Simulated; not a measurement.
# SnCs2I6, r2SCAN: a self-consistent calculation at fixed positions

Program: an electronic-structure code (development build), plane waves with its own PAW datasets. The cell is a slab in vacuum. It was generated, and needn't be a real material.

## Input

Lengths are in Å, energies in eV and positions fractional. Keys for the starting density, mixing and convergence are left out.

```yaml
crystal:
  lattice:
    - [8.293463, 0.0, 0.0]
    - [4.179715, 7.184743, 0.0]
    - [0.0, 0.0, 18.376092]
  atoms:
    - { symbol: Sn, position: [0.038131, 0.031489, 0.054921] }
    - { symbol: Cs, position: [0.370694, 0.379355, 0.13726] }
    - { symbol: Cs, position: [0.044158, 0.042063, 0.314278] }
    - { symbol: I, position: [0.360266, 0.873853, 0.130443] }
    - { symbol: I, position: [0.545264, 0.533573, 0.327661] }
    - { symbol: I, position: [0.047536, 0.543937, 0.330495] }
    - { symbol: I, position: [0.849573, 0.899174, 0.133059] }
    - { symbol: I, position: [0.880346, 0.371651, 0.136134] }
    - { symbol: I, position: [0.525919, 0.050751, 0.3329] }
kpoints:
  mp_grid: { grid: [3, 3, 1], shift: [0.5, 0.5, 0.0] }
magnetization:
  spin_polarized: false
scf:
  occupations: { method: fermi_dirac }
  lower_state_search: "off"
hamiltonian:
  pseudopotentials: { kind: paw }
  xc: r2scan
basis:
  ecutwfc: 500
```

## Result

- Free energy: -62585.4057 eV per cell, -6953.9340 eV per atom (its zero depends on the PAW datasets)
- Energy extrapolated to zero smearing: -62585.2743 eV per cell
- Valence electrons: 134
- k-points at the start of the run: 5
- Spin: not polarised

Electrons near each atom are the smooth valence density's integral over a sphere (radii in Å: Sn 1.40, Cs 1.40, I 1.40). The spheres may overlap, only waves up to 11 Å⁻¹ are summed, and the values aren't ionic charges.

| Atom | Electrons |
|---|---|
| Sn 1 | 12.16 |
| Cs 2 | 6.66 |
| Cs 3 | 6.67 |
| I 4 | 15.13 |
| I 5 | 14.96 |
| I 6 | 14.95 |
| I 7 | 15.12 |
| I 8 | 15.10 |
| I 9 | 14.96 |

Long-wave Fourier components of the smooth valence density, as its integral over the cell times exp(-iG·r), in electrons:

| h k l | d, Å | Re | Im |
|---|---|---|---|
| 0 0 1 | 18.376 | 24.3 | -100 |
| 0 0 2 | 9.188 | -27.0 | -17.4 |
| 1 1 0 | 7.197 | 5.41 | -9.00 |
| 0 1 0 | 7.185 | 11.1 | 2.44 |
| 1 0 0 | 7.169 | 9.12 | 3.52 |
| 1 1 1 | 6.702 | 11.5 | -12.3 |
| 1 1 -1 | 6.702 | 19.6 | -14.3 |
| 0 1 1 | 6.691 | 23.4 | -1.37 |
| 0 1 -1 | 6.691 | 18.4 | 2.34 |
| 1 0 1 | 6.678 | 23.3 | -0.31 |
| 1 0 -1 | 6.678 | 15.5 | 2.07 |
| 0 0 3 | 6.125 | 15.0 | -35.0 |
| 1 1 2 | 5.666 | -5.69 | -19.5 |
| 1 1 -2 | 5.666 | 25.7 | 10.0 |

This state isn't known to be the ground state.
